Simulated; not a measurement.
# BeC4O4, r2SCAN: a self-consistent calculation at fixed positions

Program: an electronic-structure code (development build), plane waves with its own PAW datasets. The system is an isolated atom, molecule or cluster in a periodic box.

## Input

Lengths are in Å, energies in eV and positions fractional. Keys for the starting density, mixing and convergence are left out.

```yaml
crystal:
  lattice:
    - [16.58861, 0.0, 0.0]
    - [0.0, 16.58861, 0.0]
    - [0.0, 0.0, 16.58861]
  atoms:
    - { symbol: Be, position: [0.5, 0.5, 0.5] }
    - { symbol: C, position: [0.602500778, 0.5, 0.5] }
    - { symbol: O, position: [0.671825451, 0.5, 0.5] }
    - { symbol: C, position: [0.5, 0.602500778, 0.5] }
    - { symbol: O, position: [0.5, 0.671825451, 0.5] }
    - { symbol: C, position: [0.397499222, 0.5, 0.5] }
    - { symbol: O, position: [0.328174549, 0.5, 0.5] }
    - { symbol: C, position: [0.5, 0.397499222, 0.5] }
    - { symbol: O, position: [0.5, 0.328174549, 0.5] }
kpoints:
  mp_grid: { grid: [1, 1, 1], shift: [0.0, 0.0, 0.0] }
magnetization:
  spin_polarized: false
scf:
  occupations: { method: fermi_dirac }
  lower_state_search: "off"
hamiltonian:
  pseudopotentials: { kind: paw }
  xc: r2scan
basis:
  ecutwfc: 500
```

## Result

- Free energy: -3366.0872 eV per cell, -374.0097 eV per atom (its zero depends on the PAW datasets)
- Energy extrapolated to zero smearing: -3366.0765 eV per cell
- Valence electrons: 42
- k-points at the start of the run: 1
- Spin: not polarised

Electrons near each atom are the smooth valence density's integral over a sphere (radii in Å: Be 1.31, C 1.06, O 0.95). The spheres may overlap, only waves up to 11 Å⁻¹ are summed, and the values aren't ionic charges.

| Atom | Electrons |
|---|---|
| Be 1 | 3.69 |
| C 2 | 4.84 |
| O 3 | 5.99 |
| C 4 | 4.84 |
| O 5 | 5.99 |
| C 6 | 4.84 |
| O 7 | 5.99 |
| C 8 | 4.84 |
| O 9 | 5.99 |

Long-wave Fourier components of the smooth valence density, as its integral over the cell times exp(-iG·r), in electrons:

| h k l | d, Å | Re | Im |
|---|---|---|---|
| 0 0 1 | 16.589 | -41.3 | 0.00 |
| 0 1 0 | 16.589 | -33.4 | 0.00 |
| 1 0 0 | 16.589 | -33.4 | 0.00 |
| 0 1 1 | 11.730 | 32.9 | 0.00 |
| 0 1 -1 | 11.730 | 32.9 | 0.00 |
| 1 0 1 | 11.730 | 32.9 | 0.00 |
| 1 0 -1 | 11.730 | 32.9 | 0.00 |
| 1 1 0 | 11.730 | 25.1 | 0.00 |
| 1 -1 0 | 11.730 | 25.1 | 0.00 |
| 1 1 1 | 9.577 | -24.6 | 0.00 |
| 1 1 -1 | 9.577 | -24.6 | 0.00 |
| 1 -1 1 | 9.577 | -24.6 | 0.00 |
| 1 -1 -1 | 9.577 | -24.6 | 0.00 |
| 0 0 2 | 8.294 | 39.3 | 0.00 |

This state isn't known to be the ground state.
